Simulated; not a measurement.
# Sc2Cd6, PBE: a self-consistent calculation at fixed positions

Program: an electronic-structure code (development build), plane waves with its own PAW datasets. The cell is strained, with displaced atoms. It was generated, and needn't be a real material.

## Input

Lengths are in Å, energies in eV and positions fractional. Keys for the starting density, mixing and convergence are left out.

```yaml
crystal:
  lattice:
    - [3.118968, 5.418724, -0.024338]
    - [-3.163275, 5.444305, -0.029651]
    - [0.004073, -0.023898, 4.79275]
  atoms:
    - { symbol: Sc, position: [0.303771, 0.343245, 0.214283] }
    - { symbol: Sc, position: [0.65634, 0.682118, 0.742754] }
    - { symbol: Cd, position: [0.797529, 0.828611, 0.233721] }
    - { symbol: Cd, position: [0.169288, 0.673067, 0.765749] }
    - { symbol: Cd, position: [0.367968, 0.821161, 0.240195] }
    - { symbol: Cd, position: [0.134585, 0.158656, 0.771018] }
    - { symbol: Cd, position: [0.834991, 0.361032, 0.273934] }
    - { symbol: Cd, position: [0.662653, 0.129872, 0.78619] }
kpoints:
  mp_grid: { grid: [4, 4, 4], shift: [0.0, 0.5, 0.0] }
magnetization:
  spin_polarized: false
scf:
  occupations: { method: fermi_dirac }
  lower_state_search: "off"
hamiltonian:
  pseudopotentials: { kind: paw }
  xc: pbe
basis:
  ecutwfc: 420
```

## Result

- Free energy: -53799.0122 eV per cell, -6724.8765 eV per atom (its zero depends on the PAW datasets)
- Energy extrapolated to zero smearing: -53798.9412 eV per cell
- Valence electrons: 142
- k-points at the start of the run: 32
- Spin: not polarised

Electrons near each atom are the smooth valence density's integral over a sphere (radii in Å: Sc 1.40, Cd 1.40). The spheres may overlap, only waves up to 11 Å⁻¹ are summed, and the values aren't ionic charges.

| Atom | Electrons |
|---|---|
| Sc 1 | 9.51 |
| Sc 2 | 9.61 |
| Cd 3 | 18.96 |
| Cd 4 | 18.84 |
| Cd 5 | 18.92 |
| Cd 6 | 18.86 |
| Cd 7 | 18.89 |
| Cd 8 | 18.87 |

Long-wave Fourier components of the smooth valence density, as its integral over the cell times exp(-iG·r), in electrons:

| h k l | d, Å | Re | Im |
|---|---|---|---|
| 0 1 0 | 5.457 | 9.25 | 6.53 |
| 1 1 0 | 5.431 | -0.62 | -6.08 |
| 1 0 0 | 5.419 | 5.22 | 4.40 |
| 0 0 1 | 4.793 | 9.45 | -0.10 |
| 0 1 -1 | 3.613 | -8.20 | -8.62 |
| 1 1 -1 | 3.611 | 16.6 | -1.86 |
| 1 0 -1 | 3.596 | -16.4 | -8.82 |
| 0 1 1 | 3.590 | 17.2 | 7.43 |
| 1 0 1 | 3.584 | 13.6 | 3.07 |
| 1 1 1 | 3.576 | -18.8 | 14.9 |
| 1 2 0 | 3.148 | -14.3 | 3.35 |
| 1 -1 0 | 3.141 | -14.4 | 11.7 |
| 2 1 0 | 3.126 | -10.9 | -12.9 |
| 0 2 0 | 2.729 | -36.0 | -0.72 |

This state isn't known to be the ground state.
